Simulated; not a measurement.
# P2Na6, PBE: a self-consistent calculation at fixed positions

Program: an electronic-structure code (development build), plane waves with its own PAW datasets. The cell matches entry 1010294 of the Crystallography Open Database, at 1.034 times its volume per atom.

## Input

Lengths are in Å, energies in eV and positions fractional. Keys for the starting density, mixing and convergence are left out.

```yaml
crystal:
  lattice:
    - [5.035247, 0.0, 0.0]
    - [-2.517623, 4.360655, 0.0]
    - [0.0, 0.0, 8.894592]
  atoms:
    - { symbol: P, position: [0.3333, 0.6667, 0.25] }
    - { symbol: P, position: [0.6666, 0.3333, 0.75] }
    - { symbol: Na, position: [0.0, 0.0, 0.25] }
    - { symbol: Na, position: [0.0, 0.0, 0.75] }
    - { symbol: Na, position: [0.3333, 0.6667, 0.583] }
    - { symbol: Na, position: [0.6666, 0.3333, 0.083] }
    - { symbol: Na, position: [0.3333, 0.6667, 0.917] }
    - { symbol: Na, position: [0.6667, 0.3334, 0.417] }
kpoints:
  mp_grid: { grid: [4, 4, 2], shift: [0.0, 0.0, 0.5] }
magnetization:
  spin_polarized: false
scf:
  occupations: { method: fermi_dirac }
  lower_state_search: "off"
hamiltonian:
  pseudopotentials: { kind: paw }
  xc: pbe
basis:
  ecutwfc: 420
```

## Result

- Free energy: -10432.6509 eV per cell, -1304.0814 eV per atom (its zero depends on the PAW datasets)
- Energy extrapolated to zero smearing: -10432.6499 eV per cell
- Valence electrons: 64
- k-points at the start of the run: 16
- Spin: not polarised

Electrons near each atom are the smooth valence density's integral over a sphere (radii in Å: P 1.39, Na 1.40). The spheres may overlap, only waves up to 11 Å⁻¹ are summed, and the values aren't ionic charges.

| Atom | Electrons |
|---|---|
| P 1 | 4.27 |
| P 2 | 4.27 |
| Na 3 | 8.32 |
| Na 4 | 8.32 |
| Na 5 | 8.27 |
| Na 6 | 8.27 |
| Na 7 | 8.27 |
| Na 8 | 8.27 |

Long-wave Fourier components of the smooth valence density, as its integral over the cell times exp(-iG·r), in electrons:

| h k l | d, Å | Re | Im |
|---|---|---|---|
| 0 0 2 | 4.447 | -6.84 | 0.00 |
| 0 1 0 | 4.361 | -3.41 | 0.00 |
| 1 0 0 | 4.361 | -3.41 | 0.00 |
| 1 -1 0 | 4.361 | -3.41 | -0.01 |
| 0 1 1 | 3.915 | -7.48 | 0.00 |
| 0 1 -1 | 3.915 | 7.49 | 0.00 |
| 1 0 1 | 3.915 | 7.48 | 0.00 |
| 1 0 -1 | 3.915 | -7.49 | 0.00 |
| 1 -1 1 | 3.915 | -7.49 | 0.00 |
| 1 -1 -1 | 3.915 | 7.49 | 0.00 |
| 0 1 2 | 3.114 | -18.4 | 0.00 |
| 0 1 -2 | 3.114 | -18.4 | 0.00 |
| 1 0 2 | 3.114 | -18.4 | 0.00 |
| 1 0 -2 | 3.114 | -18.4 | 0.00 |

This state isn't known to be the ground state.
